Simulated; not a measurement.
# Ir2Si6Pr2, a composed functional: a self-consistent calculation at fixed positions

Program: an electronic-structure code (development build), plane waves with its own PAW datasets. The cell is a known structure type with other elements put in, at an estimated volume. It was generated, and needn't be a real material.

## Input

Lengths are in Å, energies in eV and positions fractional. Keys for the starting density, mixing and convergence are left out.

```yaml
crystal:
  lattice:
    - [-4.183158, 0.0, 0.0]
    - [0.0, -4.117437, 0.0]
    - [0.0, 2.058719, 10.931499]
  atoms:
    - { symbol: Ir, position: [0.5, 0.6141, 0.2282] }
    - { symbol: Si, position: [0.0, 0.5621, 0.1242] }
    - { symbol: Pr, position: [0.0, 0.1664, 0.3328] }
    - { symbol: Si, position: [0.5, 0.0585, 0.117] }
    - { symbol: Si, position: [0.5, 0.2855, 0.571] }
    - { symbol: Ir, position: [0.5, 0.3935, 0.787] }
    - { symbol: Si, position: [0.5, 0.724, 0.448] }
    - { symbol: Pr, position: [0.0, 0.8275, 0.655] }
    - { symbol: Si, position: [0.0, 0.4457, 0.8914] }
    - { symbol: Si, position: [0.5, 0.9398, 0.8796] }
kpoints:
  mp_grid: { grid: [4, 5, 2], shift: [0.0, 0.0, 0.0] }
magnetization:
  spin_polarized: false
scf:
  occupations: { method: fermi_dirac }
hamiltonian:
  pseudopotentials: { kind: paw }
  xc: { exchange: r2scan, correlation: pbe }
basis:
  ecutwfc: 500
```

## Result

- Free energy: -41627.7226 eV per cell, -4162.7723 eV per atom (its zero depends on the PAW datasets)
- Energy extrapolated to zero smearing: -41627.4239 eV per cell
- Valence electrons: 84
- k-points at the start of the run: 22 (the crystal's symmetry wasn't imposed)
- Spin: not polarised

Electrons near each atom are the smooth valence density's integral over a sphere (radii in Å: Ir 1.40, Si 1.40, Pr 1.40). The spheres may overlap, only waves up to 11 Å⁻¹ are summed, and the values aren't ionic charges.

| Atom | Electrons |
|---|---|
| Ir 1 | 16.44 |
| Si 2 | 3.55 |
| Pr 3 | 10.41 |
| Si 4 | 3.48 |
| Si 5 | 3.62 |
| Ir 6 | 16.52 |
| Si 7 | 3.59 |
| Pr 8 | 10.42 |
| Si 9 | 3.48 |
| Si 10 | 3.68 |

Long-wave Fourier components of the smooth valence density, as its integral over the cell times exp(-iG·r), in electrons:

| h k l | d, Å | Re | Im |
|---|---|---|---|
| 0 0 1 | 10.931 | -2.78 | -0.59 |
| 0 0 2 | 5.466 | -30.2 | 1.35 |
| 1 0 0 | 4.183 | -13.7 | 0.01 |
| 0 1 -1 | 4.046 | -12.6 | -0.77 |
| 0 1 0 | 4.046 | -12.6 | 0.76 |
| 1 0 1 | 3.907 | -9.09 | -0.50 |
| 1 0 -1 | 3.907 | -9.09 | 0.49 |
| 0 0 3 | 3.644 | -3.45 | 3.89 |
| 0 1 -2 | 3.585 | -0.77 | 1.68 |
| 0 1 1 | 3.585 | -0.77 | -1.68 |
| 1 0 2 | 3.322 | 12.9 | -2.22 |
| 1 0 -2 | 3.322 | 12.9 | 2.22 |
| 0 1 -3 | 2.998 | 23.2 | 1.44 |
| 0 1 2 | 2.998 | 23.2 | -1.45 |

This state isn't known to be the ground state.
